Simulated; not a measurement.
# NNiYbSn2Mg4, a composed functional: a self-consistent calculation at fixed positions

Program: an electronic-structure code (development build), plane waves with its own PAW datasets. The cell is a stack of two films. It was generated, and needn't be a real material.

## Input

Lengths are in Å, energies in eV and positions fractional. Keys for the starting density, mixing and convergence are left out.

```yaml
crystal:
  lattice:
    - [4.299264, -0.140322, 0.111025]
    - [-2.028109, -3.735468, -0.091819]
    - [0.333304, 0.125858, 13.593747]
  atoms:
    - { symbol: "N", position: [0.733032, 0.689704, 0.064279] }
    - { symbol: Ni, position: [0.452813, 0.035053, 0.096827] }
    - { symbol: Yb, position: [0.118665, 0.345521, 0.154344] }
    - { symbol: Sn, position: [0.04615, 0.775934, 0.549614] }
    - { symbol: Sn, position: [0.390759, 0.477102, 0.908332] }
    - { symbol: Mg, position: [0.100485, 0.849723, 0.296798] }
    - { symbol: Mg, position: [0.33204, 0.439822, 0.641916] }
    - { symbol: Mg, position: [0.712344, 0.098779, 0.480163] }
    - { symbol: Mg, position: [0.021475, 0.816899, 0.831045] }
kpoints:
  mp_grid: { grid: [5, 5, 2], shift: [0.0, 0.5, 0.5] }
magnetization:
  spin_polarized: false
scf:
  occupations: { method: cold, width: 0.0423 }
  lower_state_search: standard
hamiltonian:
  pseudopotentials: { kind: paw }
  xc: { exchange: r2scan, correlation: pbesol }
basis:
  ecutwfc: 500
```

## Result

- Free energy: -39857.1555 eV per cell, -4428.5728 eV per atom (its zero depends on the PAW datasets)
- Energy extrapolated to zero smearing: -39857.1545 eV per cell
- Valence electrons: 115
- k-points at the start of the run: 25
- Spin: not polarised

Electrons near each atom are the smooth valence density's integral over a sphere (radii in Å: N 1.02, Ni 1.38, Yb 1.40, Sn 1.40, Mg 1.40). The spheres may overlap, only waves up to 11 Å⁻¹ are summed, and the values aren't ionic charges.

| Atom | Electrons |
|---|---|
| N 1 | 4.46 |
| Ni 2 | 17.44 |
| Yb 3 | 22.15 |
| Sn 4 | 12.56 |
| Sn 5 | 12.24 |
| Mg 6 | 8.80 |
| Mg 7 | 8.87 |
| Mg 8 | 8.99 |
| Mg 9 | 8.93 |

Long-wave Fourier components of the smooth valence density, as its integral over the cell times exp(-iG·r), in electrons:

| h k l | d, Å | Re | Im |
|---|---|---|---|
| 0 0 1 | 13.578 | 16.9 | -14.3 |
| 0 0 2 | 6.789 | 11.0 | -29.6 |
| 0 0 3 | 4.526 | -32.3 | 1.30 |
| 1 0 0 | 3.844 | 9.17 | -26.9 |
| 0 1 0 | 3.799 | 1.63 | -0.59 |
| 1 0 1 | 3.733 | -17.9 | -17.9 |
| 0 1 -1 | 3.679 | 7.47 | 1.67 |
| 1 0 -1 | 3.665 | -8.83 | -5.83 |
| 0 1 1 | 3.639 | -19.6 | -21.8 |
| 1 -1 0 | 3.635 | 2.64 | -0.21 |
| 1 -1 1 | 3.559 | 11.7 | 21.6 |
| 1 -1 -1 | 3.465 | -1.19 | -8.19 |
| 1 0 2 | 3.396 | -28.6 | 16.0 |
| 0 0 4 | 3.395 | -28.2 | -10.1 |

This state isn't known to be the ground state.
